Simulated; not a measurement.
# La2Ge4Si2LiO3ZrSr, r2SCAN: a self-consistent calculation at fixed positions

Program: an electronic-structure code (development build), plane waves with its own PAW datasets. The cell is a stack of two films. It was generated, and needn't be a real material.

## Input

Lengths are in Å, energies in eV and positions fractional. Keys for the starting density, mixing and convergence are left out.

```yaml
crystal:
  lattice:
    - [4.131706, 0.024351, -0.019258]
    - [-0.02501, -4.296092, -0.021238]
    - [-0.07174, 0.07703, 15.638808]
  atoms:
    - { symbol: La, position: [0.204858, 0.429942, 0.130715] }
    - { symbol: La, position: [0.201839, 0.419945, 0.592384] }
    - { symbol: Ge, position: [0.210063, 0.893213, 0.27427] }
    - { symbol: Ge, position: [0.160158, 0.917814, 0.44085] }
    - { symbol: Ge, position: [0.719577, 0.442183, 0.432337] }
    - { symbol: Ge, position: [0.676074, 0.393807, 0.272929] }
    - { symbol: Si, position: [0.665366, 0.910472, 0.653452] }
    - { symbol: Si, position: [0.660421, 0.900639, 0.05884] }
    - { symbol: Li, position: [0.19608, 0.459299, 0.348132] }
    - { symbol: O, position: [0.632238, 0.933233, 0.756135] }
    - { symbol: O, position: [0.644781, 0.459234, 0.914568] }
    - { symbol: O, position: [0.153652, 0.963288, 0.907033] }
    - { symbol: Zr, position: [0.686092, 0.930672, 0.920764] }
    - { symbol: Sr, position: [0.133471, 0.487194, 0.795268] }
kpoints:
  mp_grid: { grid: [4, 4, 2], shift: [0.5, 0.0, 0.5] }
magnetization:
  spin_polarized: false
scf:
  occupations: { method: gaussian, width: 0.0531 }
  lower_state_search: "off"
hamiltonian:
  pseudopotentials: { kind: paw }
  xc: r2scan
basis:
  ecutwfc: 500
```

## Result

- Free energy: -40685.3390 eV per cell, -2906.0956 eV per atom (its zero depends on the PAW datasets)
- Energy extrapolated to zero smearing: -40685.3348 eV per cell
- Valence electrons: 129
- k-points at the start of the run: 16
- Spin: not polarised

Electrons near each atom are the smooth valence density's integral over a sphere (radii in Å: La 1.40, Ge 1.40, Si 1.40, Li 1.40, O 0.95, Zr 1.40, Sr 1.40). The spheres may overlap, only waves up to 11 Å⁻¹ are summed, and the values aren't ionic charges.

| Atom | Electrons |
|---|---|
| La 1 | 8.23 |
| La 2 | 8.28 |
| Ge 3 | 12.90 |
| Ge 4 | 12.85 |
| Ge 5 | 12.95 |
| Ge 6 | 12.99 |
| Si 7 | 4.24 |
| Si 8 | 3.54 |
| Li 9 | 3.65 |
| O 10 | 5.79 |
| O 11 | 5.68 |
| O 12 | 5.75 |
| Zr 13 | 10.59 |
| Sr 14 | 7.99 |

Long-wave Fourier components of the smooth valence density, as its integral over the cell times exp(-iG·r), in electrons:

| h k l | d, Å | Re | Im |
|---|---|---|---|
| 0 0 1 | 15.638 | -8.12 | -13.4 |
| 0 0 2 | 7.819 | -5.38 | 30.2 |
| 0 0 3 | 5.213 | -3.60 | 9.76 |
| 0 1 0 | 4.296 | -4.88 | 2.71 |
| 0 1 -1 | 4.153 | 11.8 | -4.28 |
| 0 1 1 | 4.132 | 3.60 | 9.74 |
| 1 0 0 | 4.131 | 1.03 | -3.19 |
| 1 0 -1 | 4.004 | -0.55 | 8.16 |
| 1 0 1 | 3.985 | -12.3 | 5.43 |
| 0 0 4 | 3.909 | 3.08 | 12.8 |
| 0 1 -2 | 3.781 | 9.50 | -5.95 |
| 0 1 2 | 3.749 | -2.32 | 7.86 |
| 1 0 -2 | 3.667 | 13.2 | 3.99 |
| 1 0 2 | 3.639 | -6.87 | 4.65 |

This state isn't known to be the ground state.
